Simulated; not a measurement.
# Zr4As8, a composed functional: a self-consistent calculation at fixed positions

Program: an electronic-structure code (development build), plane waves with its own PAW datasets. The cell is a known structure type with other elements put in, then strained and with its atoms displaced. It was generated, and needn't be a real material.

## Input

Lengths are in Å, energies in eV and positions fractional. Keys for the starting density, mixing and convergence are left out.

```yaml
crystal:
  lattice:
    - [6.761073, -0.008906, -0.011743]
    - [-0.004815, 3.661985, -0.006679]
    - [-0.015808, -0.016632, 9.11797]
  atoms:
    - { symbol: Zr, position: [0.269337, 0.334731, 0.1606] }
    - { symbol: Zr, position: [0.238402, 0.716895, 0.679776] }
    - { symbol: Zr, position: [0.765714, 0.205714, 0.372421] }
    - { symbol: Zr, position: [0.739216, 0.794322, 0.818283] }
    - { symbol: As, position: [0.902204, 0.344607, 0.644275] }
    - { symbol: As, position: [0.595683, 0.766816, 0.121344] }
    - { symbol: As, position: [0.389175, 0.148967, 0.848847] }
    - { symbol: As, position: [0.049519, 0.722788, 0.325592] }
    - { symbol: As, position: [0.898007, 0.297217, 0.021545] }
    - { symbol: As, position: [0.613739, 0.735156, 0.560736] }
    - { symbol: As, position: [0.383866, 0.212514, 0.468501] }
    - { symbol: As, position: [0.124209, 0.737294, 0.957844] }
kpoints:
  mp_grid: { grid: [3, 5, 2], shift: [0.0, 0.0, 0.5] }
magnetization:
  spin_polarized: false
scf:
  occupations: { method: fermi_dirac }
  lower_state_search: "off"
hamiltonian:
  pseudopotentials: { kind: paw }
  xc: { exchange: r2scan, correlation: pbe }
basis:
  ecutwfc: 500
```

## Result

- Free energy: -55698.3690 eV per cell, -4641.5307 eV per atom (its zero depends on the PAW datasets)
- Energy extrapolated to zero smearing: -55698.3326 eV per cell
- Valence electrons: 168
- k-points at the start of the run: 15
- Spin: not polarised

Electrons near each atom are the smooth valence density's integral over a sphere (radii in Å: Zr 1.40, As 1.40). The spheres may overlap, only waves up to 11 Å⁻¹ are summed, and the values aren't ionic charges.

| Atom | Electrons |
|---|---|
| Zr 1 | 10.06 |
| Zr 2 | 10.20 |
| Zr 3 | 10.07 |
| Zr 4 | 10.19 |
| As 5 | 14.50 |
| As 6 | 14.12 |
| As 7 | 14.46 |
| As 8 | 14.30 |
| As 9 | 14.36 |
| As 10 | 14.58 |
| As 11 | 14.27 |
| As 12 | 14.58 |

Long-wave Fourier components of the smooth valence density, as its integral over the cell times exp(-iG·r), in electrons:

| h k l | d, Å | Re | Im |
|---|---|---|---|
| 0 0 1 | 9.118 | 2.08 | 7.33 |
| 1 0 0 | 6.761 | 2.40 | 1.10 |
| 1 0 -1 | 5.440 | 10.4 | -2.64 |
| 1 0 1 | 5.422 | 9.93 | -10.2 |
| 0 0 2 | 4.559 | 14.3 | -2.75 |
| 1 0 -2 | 3.786 | -15.7 | -2.05 |
| 1 0 2 | 3.774 | 7.40 | 9.97 |
| 0 1 0 | 3.662 | -4.19 | 5.54 |
| 0 1 -1 | 3.402 | 2.32 | 2.53 |
| 0 1 1 | 3.394 | 1.52 | 7.80 |
| 2 0 0 | 3.381 | -2.05 | 5.14 |
| 1 -1 0 | 3.224 | -13.5 | -1.45 |
| 1 1 0 | 3.216 | -18.8 | -1.87 |
| 2 0 -1 | 3.173 | 14.2 | 2.66 |

This state isn't known to be the ground state.
